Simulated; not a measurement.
# Sn2Cl2F2, PBE: a self-consistent calculation at fixed positions

Program: an electronic-structure code (development build), plane waves with its own PAW datasets. The cell is a known structure type with other elements put in, at an estimated volume. It was generated, and needn't be a real material.

## Input

Lengths are in Å, energies in eV and positions fractional. Keys for the starting density, mixing and convergence are left out.

```yaml
crystal:
  lattice:
    - [4.037631, 0.0, 0.0]
    - [0.0, 4.037631, 0.0]
    - [0.0, 0.0, 7.117683]
  atoms:
    - { symbol: Sn, position: [0.0, 0.5, 0.205] }
    - { symbol: Sn, position: [0.5, 0.0, 0.795] }
    - { symbol: Cl, position: [0.0, 0.5, 0.65] }
    - { symbol: Cl, position: [0.5, 0.0, 0.35] }
    - { symbol: F, position: [0.5, 0.5, 0.0] }
    - { symbol: F, position: [0.0, 0.0, 0.0] }
kpoints:
  mp_grid: { grid: [5, 5, 3], shift: [0.5, 0.5, 0.5] }
magnetization:
  spin_polarized: false
scf:
  occupations: { method: fermi_dirac, width: 0.029 }
  lower_state_search: "off"
hamiltonian:
  pseudopotentials: { kind: paw }
  xc: pbe
basis:
  ecutwfc: 420
```

## Result

- Free energy: -15828.2424 eV per cell, -2638.0404 eV per atom (its zero depends on the PAW datasets)
- Energy extrapolated to zero smearing: -15828.2424 eV per cell
- Valence electrons: 56
- k-points at the start of the run: 12
- Spin: not polarised

Electrons near each atom are the smooth valence density's integral over a sphere (radii in Å: Sn 1.40, Cl 1.28, F 0.96). The spheres may overlap, only waves up to 11 Å⁻¹ are summed, and the values aren't ionic charges.

| Atom | Electrons |
|---|---|
| Sn 1 | 11.87 |
| Sn 2 | 11.87 |
| Cl 3 | 6.20 |
| Cl 4 | 6.20 |
| F 5 | 6.68 |
| F 6 | 6.68 |

Long-wave Fourier components of the smooth valence density, as its integral over the cell times exp(-iG·r), in electrons:

| h k l | d, Å | Re | Im |
|---|---|---|---|
| 0 0 1 | 7.118 | 12.9 | 0.00 |
| 0 0 2 | 3.559 | -6.37 | 0.00 |
| 0 1 1 | 3.512 | 0.00 | 10.5 |
| 0 1 -1 | 3.512 | 0.00 | -10.5 |
| 1 0 1 | 3.512 | 0.00 | -10.5 |
| 1 0 -1 | 3.512 | 0.00 | 10.5 |
| 1 1 0 | 2.855 | -11.4 | 0.00 |
| 1 -1 0 | 2.855 | -11.4 | 0.00 |
| 0 1 2 | 2.670 | 0.00 | 13.3 |
| 0 1 -2 | 2.670 | 0.00 | -13.3 |
| 1 0 2 | 2.670 | 0.00 | -13.3 |
| 1 0 -2 | 2.670 | 0.00 | 13.3 |
| 1 1 1 | 2.650 | 9.55 | 0.00 |
| 1 1 -1 | 2.650 | 9.55 | 0.00 |

This state isn't known to be the ground state.
